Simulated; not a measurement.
# K4Zr2, a composed functional: a self-consistent calculation at fixed positions

Program: an electronic-structure code (development build), plane waves with its own PAW datasets. The cell is a known structure type with other elements put in, at an estimated volume, with no exact symmetry. It was generated, and needn't be a real material.

## Input

Lengths are in Å, energies in eV and positions fractional. Keys for the starting density, mixing and convergence are left out.

```yaml
crystal:
  lattice:
    - [3.3930886, 5.89191622, -0.07476081]
    - [3.41343737, -5.90367595, 0.11387402]
    - [-0.04124613, 0.11496413, -7.12470103]
  atoms:
    - { symbol: K, position: [0.646933, 0.345749, 0.761225] }
    - { symbol: K, position: [0.347662, 0.662428, 0.249404] }
    - { symbol: Zr, position: [0.355843, 0.693413, 0.76238] }
    - { symbol: Zr, position: [0.672118, 0.3558, 0.243102] }
    - { symbol: K, position: [0.002633, 0.002074, 0.982257] }
    - { symbol: K, position: [0.989263, 0.017672, 0.489121] }
kpoints:
  mp_grid: { grid: [3, 3, 3], shift: [0.0, 0.0, 0.0] }
magnetization:
  spin_polarized: false
scf:
  occupations: { method: fermi_dirac, width: 0.0524 }
  lower_state_search: "off"
hamiltonian:
  pseudopotentials: { kind: paw }
  xc: { exchange: { pbe: 0.68, b88: 0.32 }, correlation: lyp }
basis:
  ecutwfc: 420
```

## Result

- Free energy: -14527.7963 eV per cell, -2421.2994 eV per atom (its zero depends on the PAW datasets)
- Energy extrapolated to zero smearing: -14527.7336 eV per cell
- Valence electrons: 60
- k-points at the start of the run: 14
- Spin: not polarised

Electrons near each atom are the smooth valence density's integral over a sphere (radii in Å: K 1.40, Zr 1.40). The spheres may overlap, only waves up to 11 Å⁻¹ are summed, and the values aren't ionic charges.

| Atom | Electrons |
|---|---|
| K 1 | 7.86 |
| K 2 | 7.86 |
| Zr 3 | 9.78 |
| Zr 4 | 9.78 |
| K 5 | 7.83 |
| K 6 | 7.83 |

Long-wave Fourier components of the smooth valence density, as its integral over the cell times exp(-iG·r), in electrons:

| h k l | d, Å | Re | Im |
|---|---|---|---|
| 0 0 1 | 7.122 | 1.83 | 0.29 |
| 0 1 0 | 5.903 | -2.73 | 0.77 |
| 1 -1 0 | 5.896 | 0.38 | 0.46 |
| 1 0 0 | 5.886 | -4.57 | 1.17 |
| 1 -1 1 | 4.615 | -2.98 | -1.56 |
| 0 1 -1 | 4.604 | 2.69 | -1.67 |
| 1 0 1 | 4.551 | 2.41 | -1.51 |
| 1 0 -1 | 4.524 | -4.15 | 0.71 |
| 0 1 1 | 4.488 | -4.01 | 2.85 |
| 1 -1 -1 | 4.471 | 1.71 | -1.23 |
| 0 0 2 | 3.561 | -13.5 | 3.26 |
| 1 -2 0 | 3.408 | 34.6 | 5.30 |
| 1 1 0 | 3.403 | 35.0 | -3.69 |
| 2 -1 0 | 3.399 | 34.8 | 1.60 |

This state isn't known to be the ground state.
